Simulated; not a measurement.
# Co2La2Ge2, a composed functional: a self-consistent calculation at fixed positions

Program: an electronic-structure code (development build), plane waves with its own PAW datasets. The cell matches entry 1528194 of the Crystallography Open Database, at 0.973 times its volume per atom.

## Input

Lengths are in Å, energies in eV and positions fractional. Keys for the starting density, mixing and convergence are left out.

```yaml
crystal:
  lattice:
    - [4.155916, 0.0, 0.0]
    - [0.0, 4.155916, 0.0]
    - [0.0, 0.0, 6.964182]
  atoms:
    - { symbol: Co, position: [0.0, 0.0, 0.0] }
    - { symbol: Co, position: [0.5, 0.5, 0.0] }
    - { symbol: La, position: [0.0, 0.5, 0.33] }
    - { symbol: La, position: [0.5, 0.0, 0.67] }
    - { symbol: Ge, position: [0.0, 0.5, 0.83] }
    - { symbol: Ge, position: [0.5, 0.0, 0.17] }
kpoints:
  mp_grid: { grid: [3, 3, 2], shift: [0, 0, 0] }
magnetization:
  spin_polarized: false
scf:
  occupations: { method: fermi_dirac, width: 0.133 }
hamiltonian:
  pseudopotentials: { kind: paw }
  xc: { preset: r2scan0, exx: 0.051 }
basis:
  ecutwfc: 500
```

## Result

The hybrid ran on the mesh above. Its free energy and density were then corrected to a 4×4×3 mesh, by adding the change that an r2SCAN run showed between the two meshes.

- Free energy: -31399.4742 eV per cell, -5233.2457 eV per atom (its zero depends on the PAW datasets)
- Valence electrons: 84
- k-points at the start of the run: 6
- Spin: not polarised

Electrons near each atom are the smooth valence density's integral over a sphere (radii in Å: Co 1.39, La 1.40, Ge 1.40). The spheres may overlap, only waves up to 11 Å⁻¹ are summed, and the values aren't ionic charges.

| Atom | Electrons |
|---|---|
| Co 1 | 16.90 |
| Co 2 | 16.90 |
| La 3 | 8.36 |
| La 4 | 8.36 |
| Ge 5 | 13.30 |
| Ge 6 | 13.30 |

Long-wave Fourier components of the smooth valence density, as its integral over the cell times exp(-iG·r), in electrons:

| h k l | d, Å | Re | Im |
|---|---|---|---|
| 0 0 1 | 6.964 | 36.0 | 0.00 |
| 0 1 1 | 3.569 | 0.00 | -9.59 |
| 0 1 -1 | 3.569 | 0.00 | 9.59 |
| 1 0 1 | 3.569 | 0.00 | 9.59 |
| 1 0 -1 | 3.569 | 0.00 | -9.59 |
| 0 0 2 | 3.482 | 10.1 | 0.00 |
| 1 1 0 | 2.939 | -1.74 | 0.00 |
| 1 -1 0 | 2.939 | -1.74 | 0.00 |
| 1 1 1 | 2.708 | 18.4 | 0.00 |
| 1 1 -1 | 2.708 | 18.4 | 0.00 |
| 1 -1 1 | 2.708 | 18.4 | 0.00 |
| 1 -1 -1 | 2.708 | 18.4 | 0.00 |
| 0 1 2 | 2.669 | 0.00 | -20.5 |
| 0 1 -2 | 2.669 | 0.00 | 20.5 |

This state isn't known to be the ground state.
